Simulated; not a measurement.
# O2RuMn, ωPBEh: a self-consistent calculation at fixed positions

Program: an electronic-structure code (development build), plane waves with its own PAW datasets. The cell is a known structure type with other elements put in, then strained and with its atoms displaced. It was generated, and needn't be a real material.

## Input

Lengths are in Å, energies in eV and positions fractional. Keys for the starting density, mixing and convergence are left out.

```yaml
crystal:
  lattice:
    - [1.4708, 2.53353, 0.000493]
    - [-1.460765, 2.527736, -0.006783]
    - [0.008762, -1.693132, 4.882887]
  atoms:
    - { symbol: O, position: [0.232168, 0.21913, 0.679351] }
    - { symbol: O, position: [0.790673, 0.788989, 0.303691] }
    - { symbol: Ru, position: [0.978141, 0.016319, 0.040383], spin: 2.0 }
    - { symbol: Mn, position: [0.472463, 0.527202, 0.544302], spin: -4.5 }
kpoints:
  mp_grid: { grid: [7, 7, 4], shift: [0, 0, 0] }
magnetization:
  spin_polarized: true
scf:
  occupations: { method: fermi_dirac }
hamiltonian:
  pseudopotentials: { kind: paw }
  xc: wpbeh
basis:
  ecutwfc: 420
```

## Result

- Free energy: -10907.8087 eV per cell, -2726.9522 eV per atom (its zero depends on the PAW datasets)
- Energy extrapolated to zero smearing: -10907.8035 eV per cell
- Valence electrons: 43
- k-points at the start of the run: 99
- Spin: collinear
- Total spin moment of the cell: about -5.0 μB

Electrons near each atom are the smooth valence density's integral over a sphere (radii in Å: O 0.95, Ru 1.40, Mn 1.40). The spheres may overlap, only waves up to 11 Å⁻¹ are summed, and the values aren't ionic charges. The spin moments are the program's own, from other spheres that don't overlap.

| Atom | Electrons | Spin moment, μB |
|---|---|---|
| O 1 | 6.00 | -0.14 |
| O 2 | 5.86 | -0.02 |
| Ru 3 | 15.28 | -0.40 |
| Mn 4 | 16.20 | -3.40 |

Long-wave Fourier components of the smooth valence density, as its integral over the cell times exp(-iG·r), in electrons:

| h k l | d, Å | Re | Im |
|---|---|---|---|
| 0 0 1 | 4.881 | -3.74 | 0.04 |
| 1 0 0 | 2.505 | 0.26 | -0.64 |
| 1 1 -1 | 2.495 | -1.24 | -0.22 |
| 0 1 0 | 2.493 | 0.58 | 0.67 |
| 0 0 2 | 2.440 | 9.20 | -9.24 |
| 1 0 -1 | 2.398 | 7.76 | 7.76 |
| 0 1 -1 | 2.397 | 9.02 | 2.72 |
| 1 1 0 | 2.390 | 9.63 | 0.94 |
| 1 0 1 | 2.090 | 19.4 | -1.64 |
| 1 1 -2 | 2.084 | 17.9 | 6.17 |
| 0 1 1 | 2.077 | 18.1 | -5.41 |
| 0 1 -2 | 1.921 | 1.44 | -0.94 |
| 1 0 -2 | 1.916 | 2.22 | -2.08 |
| 1 1 1 | 1.912 | 2.49 | 0.57 |

This state isn't known to be the ground state.
